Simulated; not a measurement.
# Rh4O8Se2, PBE: a self-consistent calculation at fixed positions

Program: an electronic-structure code (development build), plane waves with its own PAW datasets. The cell is a known structure type with other elements put in, at an estimated volume. It was generated, and needn't be a real material.

## Input

Lengths are in Å, energies in eV and positions fractional. Keys for the starting density, mixing and convergence are left out.

```yaml
crystal:
  lattice:
    - [-5.648783, 0.0, 0.0]
    - [2.824391, 0.0, 4.975386]
    - [2.824391, 6.14293, 0.0]
  atoms:
    - { symbol: Rh, position: [0.45, 0.9, 0.25] }
    - { symbol: Rh, position: [0.8, 0.6, 0.25] }
    - { symbol: Rh, position: [0.55, 0.1, 0.75] }
    - { symbol: Rh, position: [0.2, 0.4, 0.75] }
    - { symbol: O, position: [0.288, 0.416, 0.116] }
    - { symbol: O, position: [0.128, 0.416, 0.384] }
    - { symbol: O, position: [0.256, 0.084, 0.384] }
    - { symbol: O, position: [0.828, 0.084, 0.116] }
    - { symbol: O, position: [0.712, 0.584, 0.884] }
    - { symbol: O, position: [0.872, 0.584, 0.616] }
    - { symbol: O, position: [0.744, 0.916, 0.616] }
    - { symbol: O, position: [0.172, 0.916, 0.884] }
    - { symbol: Se, position: [0.125, 0.25, 0.25] }
    - { symbol: Se, position: [0.875, 0.75, 0.75] }
kpoints:
  mp_grid: { grid: [4, 4, 3], shift: [0.0, 0.0, 0.0] }
magnetization:
  spin_polarized: false
scf:
  occupations: { method: gaussian, width: 0.2707 }
  lower_state_search: "off"
hamiltonian:
  pseudopotentials: { kind: paw }
  xc: pbe
total_charge: -2
basis:
  ecutwfc: 420
```

## Result

- Free energy: -41025.7426 eV per cell, -2930.4102 eV per atom (its zero depends on the PAW datasets)
- Energy extrapolated to zero smearing: -41025.3851 eV per cell
- Valence electrons: 150
- k-points at the start of the run: 17
- Spin: not polarised

Electrons near each atom are the smooth valence density's integral over a sphere (radii in Å: Rh 1.40, O 0.95, Se 1.40). The spheres may overlap, only waves up to 11 Å⁻¹ are summed, and the values aren't ionic charges.

| Atom | Electrons |
|---|---|
| Rh 1 | 16.05 |
| Rh 2 | 16.05 |
| Rh 3 | 16.05 |
| Rh 4 | 16.05 |
| O 5 | 6.27 |
| O 6 | 6.27 |
| O 7 | 6.27 |
| O 8 | 6.27 |
| O 9 | 6.27 |
| O 10 | 6.27 |
| O 11 | 6.27 |
| O 12 | 6.27 |
| Se 13 | 22.93 |
| Se 14 | 22.93 |

Long-wave Fourier components of the smooth valence density, as its integral over the cell times exp(-iG·r), in electrons:

| h k l | d, Å | Re | Im |
|---|---|---|---|
| 1 0 -1 | 4.561 | 9.93 | 0.00 |
| 1 0 0 | 4.561 | 9.93 | 0.00 |
| 1 -1 0 | 4.561 | 9.93 | 0.00 |
| 1 -1 -1 | 4.561 | -9.93 | 0.00 |
| 0 1 1 | 3.866 | -7.63 | 0.00 |
| 0 1 -1 | 3.866 | 7.63 | 0.00 |
| 1 0 1 | 3.146 | -14.9 | 0.00 |
| 1 0 -2 | 3.146 | -14.9 | 0.00 |
| 1 -1 1 | 3.146 | 14.9 | 0.00 |
| 1 -1 -2 | 3.146 | -14.9 | 0.00 |
| 0 0 2 | 3.071 | -61.8 | 0.00 |
| 1 1 0 | 2.786 | -50.3 | 0.00 |
| 1 1 -1 | 2.786 | 50.3 | 0.00 |
| 1 -2 0 | 2.786 | -50.3 | 0.00 |

This state isn't known to be the ground state.
